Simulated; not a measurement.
# CdCu4ErYB2Ru3, RPBE: a self-consistent calculation at fixed positions

Program: an electronic-structure code (development build), plane waves with its own PAW datasets. The cell is a stack of two films. It was generated, and needn't be a real material.

## Input

Lengths are in Å, energies in eV and positions fractional. Keys for the starting density, mixing and convergence are left out.

```yaml
crystal:
  lattice:
    - [5.410037, 0.05748, 0.007907]
    - [-2.754796, -4.604132, 0.017359]
    - [0.011974, -0.037269, 8.221526]
  atoms:
    - { symbol: Cd, position: [0.913594, 0.3585, 0.387294] }
    - { symbol: Cu, position: [0.255695, 0.527416, 0.080351] }
    - { symbol: Cu, position: [0.586214, 0.695593, 0.332383] }
    - { symbol: Cu, position: [0.751761, 0.528996, 0.094788] }
    - { symbol: Cu, position: [0.753654, 0.035034, 0.077979] }
    - { symbol: Er, position: [0.265084, 0.043524, 0.263361] }
    - { symbol: "Y", position: [0.176527, 0.122068, 0.84259] }
    - { symbol: B, position: [0.810018, 0.437847, 0.818489] }
    - { symbol: B, position: [0.481318, 0.760541, 0.844678] }
    - { symbol: Ru, position: [0.162828, 0.592327, 0.611614] }
    - { symbol: Ru, position: [0.66219, 0.626835, 0.618] }
    - { symbol: Ru, position: [0.661185, 0.115073, 0.629656] }
kpoints:
  mp_grid: { grid: [4, 4, 3], shift: [0.0, 0.0, 0.5] }
magnetization:
  spin_polarized: false
scf:
  occupations: { method: cold, width: 0.0262 }
  lower_state_search: "off"
hamiltonian:
  pseudopotentials: { kind: paw }
  xc: rpbe
basis:
  ecutwfc: 420
```

## Result

- Free energy: -68704.9395 eV per cell, -5725.4116 eV per atom (its zero depends on the PAW datasets)
- Energy extrapolated to zero smearing: -68704.9408 eV per cell
- Valence electrons: 183
- k-points at the start of the run: 26
- Spin: not polarised

Electrons near each atom are the smooth valence density's integral over a sphere (radii in Å: Cd 1.40, Cu 1.40, Er 1.40, Y 1.40, B 1.15, Ru 1.40). The spheres may overlap, only waves up to 11 Å⁻¹ are summed, and the values aren't ionic charges.

| Atom | Electrons |
|---|---|
| Cd 1 | 19.28 |
| Cu 2 | 18.56 |
| Cu 3 | 18.56 |
| Cu 4 | 18.48 |
| Cu 5 | 18.50 |
| Er 6 | 20.00 |
| Y 7 | 8.78 |
| B 8 | 2.58 |
| B 9 | 2.47 |
| Ru 10 | 15.37 |
| Ru 11 | 15.16 |
| Ru 12 | 15.38 |

Long-wave Fourier components of the smooth valence density, as its integral over the cell times exp(-iG·r), in electrons:

| h k l | d, Å | Re | Im |
|---|---|---|---|
| 0 0 1 | 8.221 | -2.45 | -32.8 |
| 1 -1 0 | 4.701 | -8.19 | 19.6 |
| 1 0 0 | 4.613 | -6.62 | 21.9 |
| 0 1 0 | 4.574 | -21.9 | 3.98 |
| 0 0 2 | 4.111 | -1.42 | -36.2 |
| 1 -1 -1 | 4.084 | 13.2 | 8.76 |
| 1 -1 1 | 4.077 | 12.5 | -4.71 |
| 1 0 1 | 4.035 | 2.54 | -3.03 |
| 0 1 1 | 4.013 | 6.24 | -2.63 |
| 1 0 -1 | 4.011 | 1.08 | -6.48 |
| 0 1 -1 | 3.982 | 4.28 | -5.09 |
| 1 -1 -2 | 3.098 | -20.2 | 10.5 |
| 1 -1 2 | 3.091 | -6.88 | 33.5 |
| 1 0 2 | 3.080 | 23.9 | 24.4 |

This state isn't known to be the ground state.
